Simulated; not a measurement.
# Ge, PBE: a self-consistent calculation at fixed positions

Program: an electronic-structure code (development build), plane waves with its own PAW datasets. The system is an isolated atom, molecule or cluster in a periodic box.

## Input

Lengths are in Å, energies in eV and positions fractional. Keys for the starting density, mixing and convergence are left out.

```yaml
crystal:
  lattice:
    - [8.661927, 0.0, 0.0]
    - [0.0, 9.940324, 0.0]
    - [0.0, 0.0, 10.141311]
  atoms:
    - { symbol: Ge, position: [0.273381, 0.631111, 0.975161] }
kpoints:
  mp_grid: { grid: [1, 1, 1], shift: [0.0, 0.0, 0.0] }
magnetization:
  spin_polarized: false
scf:
  occupations: { method: fermi_dirac, width: 0.0453 }
  lower_state_search: "off"
hamiltonian:
  pseudopotentials: { kind: paw }
  xc: pbe
basis:
  ecutwfc: 420
```

## Result

- Free energy: -4290.6383 eV per cell, -4290.6383 eV per atom (its zero depends on the PAW datasets)
- Energy extrapolated to zero smearing: -4290.5518 eV per cell
- Valence electrons: 14
- k-points at the start of the run: 1
- Spin: not polarised

Electrons near each atom are the smooth valence density's integral over a sphere (radii in Å: Ge 1.40). The spheres may overlap, only waves up to 11 Å⁻¹ are summed, and the values aren't ionic charges.

| Atom | Electrons |
|---|---|
| Ge 1 | 12.31 |

Long-wave Fourier components of the smooth valence density, as its integral over the cell times exp(-iG·r), in electrons:

| h k l | d, Å | Re | Im |
|---|---|---|---|
| 0 0 1 | 10.141 | 13.2 | 2.08 |
| 0 1 0 | 9.940 | -9.06 | 9.79 |
| 1 0 0 | 8.662 | -1.93 | -13.0 |
| 0 1 1 | 7.099 | -10.0 | 7.92 |
| 0 1 -1 | 7.099 | -7.12 | 10.6 |
| 1 0 1 | 6.586 | 0.12 | -12.6 |
| 1 0 -1 | 6.586 | -3.77 | -12.0 |
| 1 1 0 | 6.530 | 10.4 | 7.12 |
| 1 -1 0 | 6.530 | -7.90 | 9.82 |
| 1 1 1 | 5.490 | 8.83 | 8.32 |
| 1 1 -1 | 5.490 | 10.9 | 5.21 |
| 1 -1 1 | 5.490 | -8.97 | 8.16 |
| 1 -1 -1 | 5.490 | -6.03 | 10.5 |
| 0 0 2 | 5.071 | 11.3 | 3.64 |

This state isn't known to be the ground state.
